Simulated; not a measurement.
# P4Si2Mg2, RPBE: a self-consistent calculation at fixed positions

Program: an electronic-structure code (development build), plane waves with its own PAW datasets. The cell is a known structure type with other elements put in, at an estimated volume, with no exact symmetry. It was generated, and needn't be a real material.

## Input

Lengths are in Å, energies in eV and positions fractional. Keys for the starting density, mixing and convergence are left out.

```yaml
crystal:
  lattice:
    - [-0.12719934, 5.9069566, -0.09204311]
    - [5.82618259, -0.12719934, -0.02934291]
    - [2.8753504, 2.97099446, -5.12358303]
  atoms:
    - { symbol: P, position: [0.674655, 0.124294, 0.247541] }
    - { symbol: P, position: [0.88083, 0.931427, 0.744483] }
    - { symbol: P, position: [0.072703, 0.6305, 0.252377] }
    - { symbol: P, position: [0.371583, 0.317695, 0.756255] }
    - { symbol: Si, position: [0.009467, 0.002705, 0.001648] }
    - { symbol: Si, position: [0.752805, 0.238707, 0.493521] }
    - { symbol: Mg, position: [0.247466, 0.754703, 0.497163] }
    - { symbol: Mg, position: [0.490295, 0.498598, 0.006423] }
kpoints:
  mp_grid: { grid: [4, 4, 4], shift: [0.5, 0.5, 0.0] }
magnetization:
  spin_polarized: false
scf:
  occupations: { method: cold, width: 0.0339 }
  lower_state_search: "off"
hamiltonian:
  pseudopotentials: { kind: paw }
  xc: rpbe
basis:
  ecutwfc: 420
```

## Result

- Free energy: -8170.0307 eV per cell, -1021.2538 eV per atom (its zero depends on the PAW datasets)
- Energy extrapolated to zero smearing: -8170.0307 eV per cell
- Valence electrons: 48
- k-points at the start of the run: 32
- Spin: not polarised

Electrons near each atom are the smooth valence density's integral over a sphere (radii in Å: P 1.39, Si 1.40, Mg 1.40). The spheres may overlap, only waves up to 11 Å⁻¹ are summed, and the values aren't ionic charges.

| Atom | Electrons |
|---|---|
| P 1 | 4.74 |
| P 2 | 4.67 |
| P 3 | 4.73 |
| P 4 | 4.75 |
| Si 5 | 3.74 |
| Si 6 | 3.64 |
| Mg 7 | 8.93 |
| Mg 8 | 8.89 |

Long-wave Fourier components of the smooth valence density, as its integral over the cell times exp(-iG·r), in electrons:

| h k l | d, Å | Re | Im |
|---|---|---|---|
| 1 0 1 | 5.170 | -4.75 | 4.09 |
| 0 1 1 | 5.071 | -4.63 | -4.43 |
| 0 0 1 | 5.061 | 0.02 | -0.60 |
| 1 0 0 | 5.028 | -4.12 | -5.24 |
| 0 1 0 | 5.022 | -3.73 | 4.28 |
| 1 -1 0 | 4.238 | 0.04 | -0.06 |
| 1 1 1 | 4.057 | 0.11 | -0.16 |
| 1 -1 1 | 3.273 | 17.1 | 8.79 |
| 1 -1 -1 | 3.226 | 17.0 | -7.50 |
| 1 1 2 | 3.212 | 16.9 | -8.06 |
| 1 1 0 | 3.120 | 16.6 | 7.90 |
| 1 0 2 | 2.970 | -6.45 | -6.97 |
| 2 0 1 | 2.950 | 9.50 | 0.80 |
| 0 1 2 | 2.933 | -6.81 | 7.21 |

This state isn't known to be the ground state.
